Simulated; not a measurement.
# Au2Br6Cs2, PBE: a self-consistent calculation at fixed positions

Program: an electronic-structure code (development build), plane waves with its own PAW datasets. The cell is a slab in vacuum. It was generated, and needn't be a real material.

## Input

Lengths are in Å, energies in eV and positions fractional. Keys for the starting density, mixing and convergence are left out.

```yaml
crystal:
  lattice:
    - [11.163434, 0.0, 0.0]
    - [-5.58173, -12.558147, 0.0]
    - [0.0, 0.0, 15.023148]
  atoms:
    - { symbol: Au, position: [0.916649, 0.125514, 0.05408] }
    - { symbol: Au, position: [0.40753, 0.120271, 0.061174] }
    - { symbol: Br, position: [0.005868, 0.291863, 0.125287] }
    - { symbol: Br, position: [0.139795, 0.107427, 0.045944] }
    - { symbol: Br, position: [0.525537, 0.328361, 0.148837] }
    - { symbol: Br, position: [0.697871, 0.118376, 0.053479] }
    - { symbol: Br, position: [0.652231, 0.624052, 0.026006] }
    - { symbol: Br, position: [0.165014, 0.617697, 0.08475] }
    - { symbol: Cs, position: [0.510516, 0.817068, 0.131776] }
    - { symbol: Cs, position: [0.016389, 0.840897, 0.143463] }
kpoints:
  mp_grid: { grid: [2, 2, 1], shift: [0.0, 0.0, 0.0] }
magnetization:
  spin_polarized: false
scf:
  occupations: { method: fermi_dirac }
  lower_state_search: "off"
hamiltonian:
  pseudopotentials: { kind: paw }
  xc: pbe
basis:
  ecutwfc: 420
```

## Result

- Free energy: -54341.7532 eV per cell, -5434.1753 eV per atom (its zero depends on the PAW datasets)
- Energy extrapolated to zero smearing: -54341.5505 eV per cell
- Valence electrons: 98
- k-points at the start of the run: 4
- Spin: not polarised

Electrons near each atom are the smooth valence density's integral over a sphere (radii in Å: Au 1.40, Br 1.40, Cs 1.40). The spheres may overlap, only waves up to 11 Å⁻¹ are summed, and the values aren't ionic charges.

| Atom | Electrons |
|---|---|
| Au 1 | 17.83 |
| Au 2 | 17.51 |
| Br 3 | 6.05 |
| Br 4 | 6.00 |
| Br 5 | 5.83 |
| Br 6 | 6.06 |
| Br 7 | 5.90 |
| Br 8 | 5.93 |
| Cs 9 | 6.66 |
| Cs 10 | 6.66 |

Long-wave Fourier components of the smooth valence density, as its integral over the cell times exp(-iG·r), in electrons:

| h k l | d, Å | Re | Im |
|---|---|---|---|
| 0 0 1 | 15.023 | 80.2 | -44.8 |
| 0 1 0 | 12.558 | 29.0 | -23.5 |
| 1 -1 0 | 10.201 | 2.74 | 2.92 |
| 1 0 0 | 10.201 | 2.11 | 0.45 |
| 0 1 1 | 9.635 | 18.6 | -32.7 |
| 0 1 -1 | 9.635 | 33.6 | -11.4 |
| 1 -1 1 | 8.439 | 2.77 | 4.50 |
| 1 -1 -1 | 8.439 | 2.60 | 2.75 |
| 1 0 1 | 8.439 | 0.40 | 0.19 |
| 1 0 -1 | 8.439 | 3.82 | 1.81 |
| 0 0 2 | 7.512 | 40.9 | -63.8 |
| 1 -2 0 | 6.698 | 0.25 | 0.87 |
| 1 1 0 | 6.698 | 5.30 | -3.59 |
| 0 1 2 | 6.446 | 4.76 | -36.0 |

This state isn't known to be the ground state.
